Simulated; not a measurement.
# Ni2Se2, PBEsol +U: a self-consistent calculation at fixed positions

Program: an electronic-structure code (development build), plane waves with its own PAW datasets. The cell is a known structure type with other elements put in, at an estimated volume. It was generated, and needn't be a real material.

## Input

Lengths are in Å, energies in eV and positions fractional. Keys for the starting density, mixing and convergence are left out.

```yaml
crystal:
  lattice:
    - [2.630408, 5.260816, 2.630408]
    - [2.630408, 0.0, 2.630408]
    - [-2.630408, 0.0, 2.630408]
  atoms:
    - { symbol: Ni, position: [0.0, 0.0, 0.0] }
    - { symbol: Ni, position: [0.5, 0.0, 0.5] }
    - { symbol: Se, position: [0.0, 0.5, 0.5] }
    - { symbol: Se, position: [0.5, 0.5, 0.0] }
kpoints:
  mp_grid: { grid: [4, 6, 5], shift: [0.0, 0.5, 0.5] }
magnetization:
  spin_polarized: true
scf:
  occupations: { method: fermi_dirac }
hamiltonian:
  pseudopotentials: { kind: paw }
  xc: pbesol
  hubbard:
    projectors: all-electron-ortho-atomic
    sites:
      - { species: Ni, l: d, u_eff: 4.17 }
      - { species: Se, l: p, u_eff: 0.0 }
    v: [{ species: [Ni, Se], l: [d, p], v: 0.25, r_cut: 3.156 }]
basis:
  ecutwfc: 420
```

## Result

- Free energy: -22455.2941 eV per cell, -5613.8235 eV per atom (its zero depends on the PAW datasets)
- Energy extrapolated to zero smearing: -22455.2640 eV per cell
- Valence electrons: 68
- k-points at the start of the run: 36
- Spin: collinear
- Total spin moment of the cell: about 1.8 μB

Electrons near each atom are the smooth valence density's integral over a sphere (radii in Å: Ni 1.38, Se 1.40). The spheres may overlap, only waves up to 11 Å⁻¹ are summed, and the values aren't ionic charges. The spin moments are the program's own, from other spheres that don't overlap.

| Atom | Electrons | Spin moment, μB |
|---|---|---|
| Ni 1 | 17.37 | 0.93 |
| Ni 2 | 17.37 | 0.93 |
| Se 3 | 15.02 | -0.05 |
| Se 4 | 15.02 | -0.05 |

Long-wave Fourier components of the smooth valence density, as the integral over the cell of the density times exp(-iG·r), in electrons:

| h k l | d, Å | Re | Im |
|---|---|---|---|
| 0 1 0 | 3.037 | 5.44 | 0.00 |
| 1 0 1 | 3.037 | 5.43 | 0.00 |
| 1 0 -1 | 3.037 | 5.43 | 0.00 |
| 2 1 0 | 3.037 | 5.44 | 0.00 |
| 1 1 1 | 2.630 | 45.0 | 0.00 |
| 1 1 -1 | 2.630 | 45.0 | 0.00 |
| 2 0 0 | 2.630 | 45.1 | 0.00 |
| 0 0 2 | 1.860 | 34.1 | 0.00 |
| 1 -1 1 | 1.860 | 34.3 | 0.00 |
| 1 -1 -1 | 1.860 | 34.3 | 0.00 |
| 2 2 0 | 1.860 | 34.1 | 0.00 |
| 3 1 1 | 1.860 | 34.2 | 0.00 |
| 3 1 -1 | 1.860 | 34.2 | 0.00 |
| 0 1 2 | 1.586 | 4.68 | 0.00 |

This state isn't known to be the ground state.
